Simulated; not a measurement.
# B2Os3Lu, PBE: a self-consistent calculation at fixed positions

Program: an electronic-structure code (development build), plane waves with its own PAW datasets. The cell is strained, with displaced atoms. It was generated, and needn't be a real material.

## Input

Lengths are in Å, energies in eV and positions fractional. Keys for the starting density, mixing and convergence are left out.

```yaml
crystal:
  lattice:
    - [5.437131, -0.004485, 0.010581]
    - [-2.72245, 4.737902, -0.008639]
    - [0.005943, -0.002172, 3.048955]
  atoms:
    - { symbol: B, position: [0.322851, 0.675099, 0.996057] }
    - { symbol: B, position: [0.643018, 0.335839, 0.074582] }
    - { symbol: Os, position: [0.512109, 0.044193, 0.498347] }
    - { symbol: Os, position: [0.485029, 0.448732, 0.507687] }
    - { symbol: Os, position: [0.027035, 0.512581, 0.48811] }
    - { symbol: Lu, position: [0.041093, 0.027492, 0.009743] }
kpoints:
  mp_grid: { grid: [4, 4, 6], shift: [0.5, 0.0, 0.0] }
magnetization:
  spin_polarized: false
scf:
  occupations: { method: fermi_dirac }
  lower_state_search: "off"
hamiltonian:
  pseudopotentials: { kind: paw }
  xc: pbe
basis:
  ecutwfc: 420
```

## Result

- Free energy: -49196.7388 eV per cell, -8199.4565 eV per atom (its zero depends on the PAW datasets)
- Energy extrapolated to zero smearing: -49196.6797 eV per cell
- Valence electrons: 79
- k-points at the start of the run: 48
- Spin: not polarised

Electrons near each atom are the smooth valence density's integral over a sphere (radii in Å: B 1.15, Os 1.40, Lu 1.40). The spheres may overlap, only waves up to 11 Å⁻¹ are summed, and the values aren't ionic charges.

| Atom | Electrons |
|---|---|
| B 1 | 3.24 |
| B 2 | 4.07 |
| Os 3 | 15.57 |
| Os 4 | 15.68 |
| Os 5 | 15.30 |
| Lu 6 | 23.08 |

Long-wave Fourier components of the smooth valence density, as its integral over the cell times exp(-iG·r), in electrons:

| h k l | d, Å | Re | Im |
|---|---|---|---|
| 0 1 0 | 4.736 | 6.21 | -10.0 |
| 1 -1 0 | 4.719 | 6.27 | -6.36 |
| 1 0 0 | 4.712 | 5.35 | -7.99 |
| 0 0 1 | 3.049 | -7.62 | -2.12 |
| 1 -2 0 | 2.732 | 12.3 | 2.27 |
| 1 1 0 | 2.728 | 8.84 | 1.70 |
| 2 -1 0 | 2.719 | 9.48 | -0.48 |
| 1 -1 1 | 2.566 | 21.5 | 1.43 |
| 0 1 -1 | 2.565 | 22.2 | 1.90 |
| 1 0 1 | 2.563 | 21.7 | -4.12 |
| 0 1 1 | 2.562 | 21.1 | 0.85 |
| 1 0 -1 | 2.557 | 21.3 | -1.30 |
| 1 -1 -1 | 2.556 | 22.4 | 0.95 |
| 0 2 0 | 2.368 | 30.4 | -5.50 |

This state isn't known to be the ground state.
